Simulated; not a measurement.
# Cl2Li2, PBEsol: a self-consistent calculation at fixed positions

Program: an electronic-structure code (development build), plane waves with its own PAW datasets. The cell is a crystal's, with a point defect. It was generated, and needn't be a real material.

## Input

Lengths are in Å, energies in eV and positions fractional. Keys for the starting density, mixing and convergence are left out.

```yaml
crystal:
  lattice:
    - [-2.518998, -0.131816, 2.567556]
    - [2.595329, 0.066299, 2.643887]
    - [0.198115, 5.108412, -0.065517]
  atoms:
    - { symbol: Cl, position: [0.053238, 0.048074, 0.014606] }
    - { symbol: Li, position: [0.490216, 0.596112, 0.463631] }
    - { symbol: Li, position: [0.081279, 0.006232, 0.490889] }
    - { symbol: Cl, position: [0.489412, 0.408202, 0.948912] }
kpoints:
  mp_grid: { grid: [5, 5, 4], shift: [0.0, 0.0, 0.0] }
magnetization:
  spin_polarized: false
scf:
  occupations: { method: fermi_dirac }
  lower_state_search: "off"
hamiltonian:
  pseudopotentials: { kind: paw }
  xc: pbesol
basis:
  ecutwfc: 420
```

## Result

- Free energy: -2526.2493 eV per cell, -631.5623 eV per atom (its zero depends on the PAW datasets)
- Energy extrapolated to zero smearing: -2526.2097 eV per cell
- Valence electrons: 20
- k-points at the start of the run: 51
- Spin: not polarised

Electrons near each atom are the smooth valence density's integral over a sphere (radii in Å: Cl 1.28, Li 1.40). The spheres may overlap, only waves up to 11 Å⁻¹ are summed, and the values aren't ionic charges.

| Atom | Electrons |
|---|---|
| Cl 1 | 6.33 |
| Li 2 | 2.57 |
| Li 3 | 2.63 |
| Cl 4 | 6.33 |

Long-wave Fourier components of the smooth valence density, as its integral over the cell times exp(-iG·r), in electrons:

| h k l | d, Å | Re | Im |
|---|---|---|---|
| 0 0 1 | 5.096 | 6.15 | 0.57 |
| 0 1 0 | 3.702 | 0.85 | -2.57 |
| 1 0 0 | 3.589 | -0.46 | -2.73 |
| 0 1 1 | 3.050 | 0.93 | -4.83 |
| 1 0 -1 | 3.041 | 0.27 | 0.75 |
| 0 1 -1 | 2.943 | -0.53 | -2.56 |
| 1 0 1 | 2.838 | 0.04 | -1.33 |
| 1 1 0 | 2.604 | 7.38 | -1.72 |
| 1 -1 0 | 2.550 | 7.72 | -1.10 |
| 0 0 2 | 2.548 | 7.65 | 1.98 |
| 1 -1 -1 | 2.355 | 0.82 | -1.35 |
| 1 1 -1 | 2.345 | 1.64 | 1.56 |
| 1 1 1 | 2.294 | -0.19 | 1.55 |
| 1 -1 1 | 2.213 | 1.26 | -1.17 |

This state isn't known to be the ground state.
